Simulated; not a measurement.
# SnBr4, a composed functional: a self-consistent calculation at fixed positions

Program: an electronic-structure code (development build), plane waves with its own PAW datasets. The cell is a known structure type with other elements put in, at an estimated volume. It was generated, and needn't be a real material.

## Input

Lengths are in Å, energies in eV and positions fractional. Keys for the starting density, mixing and convergence are left out.

```yaml
crystal:
  lattice:
    - [5.660765, 0.0, 0.0]
    - [0.0, 5.660765, 0.0]
    - [0.0, 0.0, 5.660765]
  atoms:
    - { symbol: Sn, position: [0.0, 0.0, 0.0] }
    - { symbol: Br, position: [0.25, 0.25, 0.25] }
    - { symbol: Br, position: [0.75, 0.75, 0.25] }
    - { symbol: Br, position: [0.25, 0.75, 0.75] }
    - { symbol: Br, position: [0.75, 0.25, 0.75] }
kpoints:
  mp_grid: { grid: [3, 3, 3], shift: [0.0, 0.0, 0.0] }
magnetization:
  spin_polarized: false
scf:
  occupations: { method: fermi_dirac }
  lower_state_search: "off"
hamiltonian:
  pseudopotentials: { kind: paw }
  xc: { exchange: r2scan, correlation: pbe }
basis:
  ecutwfc: 500
```

## Result

- Free energy: -17212.0219 eV per cell, -3442.4044 eV per atom (its zero depends on the PAW datasets)
- Energy extrapolated to zero smearing: -17212.0219 eV per cell
- Valence electrons: 42
- k-points at the start of the run: 4
- Spin: not polarised

Electrons near each atom are the smooth valence density's integral over a sphere (radii in Å: Sn 1.40, Br 1.40). The spheres may overlap, only waves up to 11 Å⁻¹ are summed, and the values aren't ionic charges.

| Atom | Electrons |
|---|---|
| Sn 1 | 12.24 |
| Br 2 | 6.11 |
| Br 3 | 6.11 |
| Br 4 | 6.11 |
| Br 5 | 6.11 |

Long-wave Fourier components of the smooth valence density, as the integral over the cell of the density times exp(-iG·r), in electrons:

| h k l | d, Å | Re | Im |
|---|---|---|---|
| 0 0 1 | 5.661 | 11.5 | 0.00 |
| 0 1 0 | 5.661 | 11.5 | 0.00 |
| 1 0 0 | 5.661 | 11.5 | 0.00 |
| 0 1 1 | 4.003 | 9.55 | 0.00 |
| 0 1 -1 | 4.003 | 9.55 | 0.00 |
| 1 0 1 | 4.003 | 9.55 | 0.00 |
| 1 0 -1 | 4.003 | 9.55 | 0.00 |
| 1 1 0 | 4.003 | 9.55 | 0.00 |
| 1 -1 0 | 4.003 | 9.55 | 0.00 |
| 1 1 1 | 3.268 | 8.63 | 13.3 |
| 1 1 -1 | 3.268 | 8.63 | -13.3 |
| 1 -1 1 | 3.268 | 8.63 | -13.3 |
| 1 -1 -1 | 3.268 | 8.63 | 13.3 |
| 0 0 2 | 2.830 | -2.42 | 0.00 |

This state isn't known to be the ground state.
